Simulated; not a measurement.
# PrS, a composed functional +U: a self-consistent calculation at fixed positions

Program: an electronic-structure code (development build), plane waves with its own PAW datasets. The cell is a known structure type with other elements put in, then strained and with its atoms displaced. It was generated, and needn't be a real material.

## Input

Lengths are in Å, energies in eV and positions fractional. Keys for the starting density, mixing and convergence are left out.

```yaml
crystal:
  lattice:
    - [0.017076, 2.802314, 2.780861]
    - [2.878071, -0.023271, 2.821209]
    - [2.882306, 2.846896, -0.027506]
  atoms:
    - { symbol: Pr, position: [0.016254, 0.990063, 0.019856], spin: 2.0 }
    - { symbol: S, position: [0.503464, 0.433701, 0.526779] }
kpoints:
  mp_grid: { grid: [6, 5, 5], shift: [0.5, 0.5, 0.5] }
magnetization:
  spin_polarized: true
scf:
  occupations: { method: cold, width: 0.0468 }
hamiltonian:
  pseudopotentials: { kind: paw }
  xc: { exchange: r2scan, correlation: pbesol }
  hubbard:
    projectors: all-electron-ortho-atomic
    sites: [{ species: Pr, l: f, u_eff: 4.34 }]
basis:
  ecutwfc: 500
```

## Result

- Free energy: -7871.8417 eV per cell, -3935.9209 eV per atom (its zero depends on the PAW datasets)
- Energy extrapolated to zero smearing: -7871.8419 eV per cell
- Valence electrons: 19
- k-points at the start of the run: 75
- Spin: collinear
- Total spin moment of the cell: about 2.2 μB

Electrons near each atom are the smooth valence density's integral over a sphere (radii in Å: Pr 1.40, S 1.32). The spheres may overlap, only waves up to 11 Å⁻¹ are summed, and the values aren't ionic charges. The spin moments are the program's own, from other spheres that don't overlap.

| Atom | Electrons | Spin moment, μB |
|---|---|---|
| Pr 1 | 10.48 | 2.01 |
| S 2 | 5.60 | -0.01 |

Eigenvalues of the Hubbard occupation matrices (spin up; spin down):

- Pr 1 4f: 0.01 0.01 0.01 0.02 0.03 1.00 1.00; 0.00 0.00 0.00 0.01 0.01 0.01 0.01

Long-wave Fourier components of the smooth valence density, as its integral over the cell times exp(-iG·r), in electrons:

| h k l | d, Å | Re | Im |
|---|---|---|---|
| 0 0 1 | 3.310 | 3.21 | -0.26 |
| 0 1 0 | 3.303 | 3.48 | -0.90 |
| 1 1 1 | 3.266 | 3.18 | -1.74 |
| 1 0 0 | 3.240 | 3.11 | -0.57 |
| 0 1 1 | 2.872 | 7.66 | 0.29 |
| 1 0 1 | 2.836 | 7.40 | -1.62 |
| 1 1 0 | 2.814 | 7.28 | 0.72 |
| 1 1 2 | 2.025 | 3.22 | -0.65 |
| 0 1 -1 | 2.022 | 3.16 | 0.95 |
| 1 2 1 | 2.015 | 3.06 | 0.27 |
| 1 -1 0 | 2.010 | 3.12 | -0.75 |
| 1 0 -1 | 2.005 | 3.17 | 0.18 |
| 2 1 1 | 1.974 | 3.00 | -0.45 |
| 0 1 2 | 1.732 | 1.10 | -0.27 |

This state isn't known to be the ground state. An open f shell has many self-consistent states, and a run often ends in a higher one.
